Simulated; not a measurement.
# Na5OAs6, r2SCAN: a self-consistent calculation at fixed positions

Program: an electronic-structure code (development build), plane waves with its own PAW datasets. The cell is a known structure type with other elements put in, at an estimated volume. It was generated, and needn't be a real material.

## Input

Lengths are in Å, energies in eV and positions fractional. Keys for the starting density, mixing and convergence are left out.

```yaml
crystal:
  lattice:
    - [3.163398, 4.85625, 0.0]
    - [3.163398, -4.85625, 0.0]
    - [2.236331, 0.0, -5.822794]
  atoms:
    - { symbol: Na, position: [0.6667, 0.3333, 0.0] }
    - { symbol: Na, position: [0.3333, 0.6667, 0.0] }
    - { symbol: Na, position: [0.8263, 0.1737, 0.5] }
    - { symbol: Na, position: [0.1737, 0.8263, 0.5] }
    - { symbol: Na, position: [0.5, 0.5, 0.5] }
    - { symbol: O, position: [0.0, 0.0, 0.0] }
    - { symbol: As, position: [0.6552, 0.9306, 0.2129] }
    - { symbol: As, position: [0.0694, 0.3448, 0.7871] }
    - { symbol: As, position: [0.3448, 0.0694, 0.7871] }
    - { symbol: As, position: [0.9306, 0.6552, 0.2129] }
    - { symbol: As, position: [0.7974, 0.7974, 0.7994] }
    - { symbol: As, position: [0.2026, 0.2026, 0.2006] }
kpoints:
  mp_grid: { grid: [4, 4, 3], shift: [0.0, 0.0, 0.0] }
magnetization:
  spin_polarized: false
scf:
  occupations: { method: gaussian, width: 0.0413 }
  lower_state_search: "off"
hamiltonian:
  pseudopotentials: { kind: paw }
  xc: r2scan
basis:
  ecutwfc: 500
```

## Result

- Free energy: -37185.9800 eV per cell, -3098.8317 eV per atom (its zero depends on the PAW datasets)
- Energy extrapolated to zero smearing: -37185.9774 eV per cell
- Valence electrons: 141
- k-points at the start of the run: 17
- Spin: not polarised

Electrons near each atom are the smooth valence density's integral over a sphere (radii in Å: Na 1.40, O 0.95, As 1.40). The spheres may overlap, only waves up to 11 Å⁻¹ are summed, and the values aren't ionic charges.

| Atom | Electrons |
|---|---|
| Na 1 | 9.06 |
| Na 2 | 9.06 |
| Na 3 | 8.82 |
| Na 4 | 8.82 |
| Na 5 | 8.90 |
| O 6 | 5.89 |
| As 7 | 14.28 |
| As 8 | 14.28 |
| As 9 | 14.28 |
| As 10 | 14.28 |
| As 11 | 14.19 |
| As 12 | 14.19 |

Long-wave Fourier components of the smooth valence density, as its integral over the cell times exp(-iG·r), in electrons:

| h k l | d, Å | Re | Im |
|---|---|---|---|
| 0 0 1 | 5.823 | 17.8 | 0.00 |
| 0 1 0 | 5.046 | 13.1 | 0.00 |
| 1 0 0 | 5.046 | 13.1 | 0.00 |
| 1 -1 0 | 4.856 | 13.5 | 0.00 |
| 0 1 1 | 4.569 | 9.71 | 0.00 |
| 1 0 1 | 4.569 | 9.71 | 0.00 |
| 1 -1 1 | 3.729 | 3.70 | 0.00 |
| 1 -1 -1 | 3.729 | 3.70 | 0.00 |
| 0 1 -1 | 3.341 | -5.06 | 0.00 |
| 1 0 -1 | 3.341 | -5.06 | 0.00 |
| 1 1 1 | 3.124 | -6.41 | 0.00 |
| 1 1 0 | 2.953 | -13.4 | 0.00 |
| 0 1 2 | 2.942 | -13.9 | 0.00 |
| 1 0 2 | 2.942 | -13.9 | 0.00 |

This state isn't known to be the ground state.
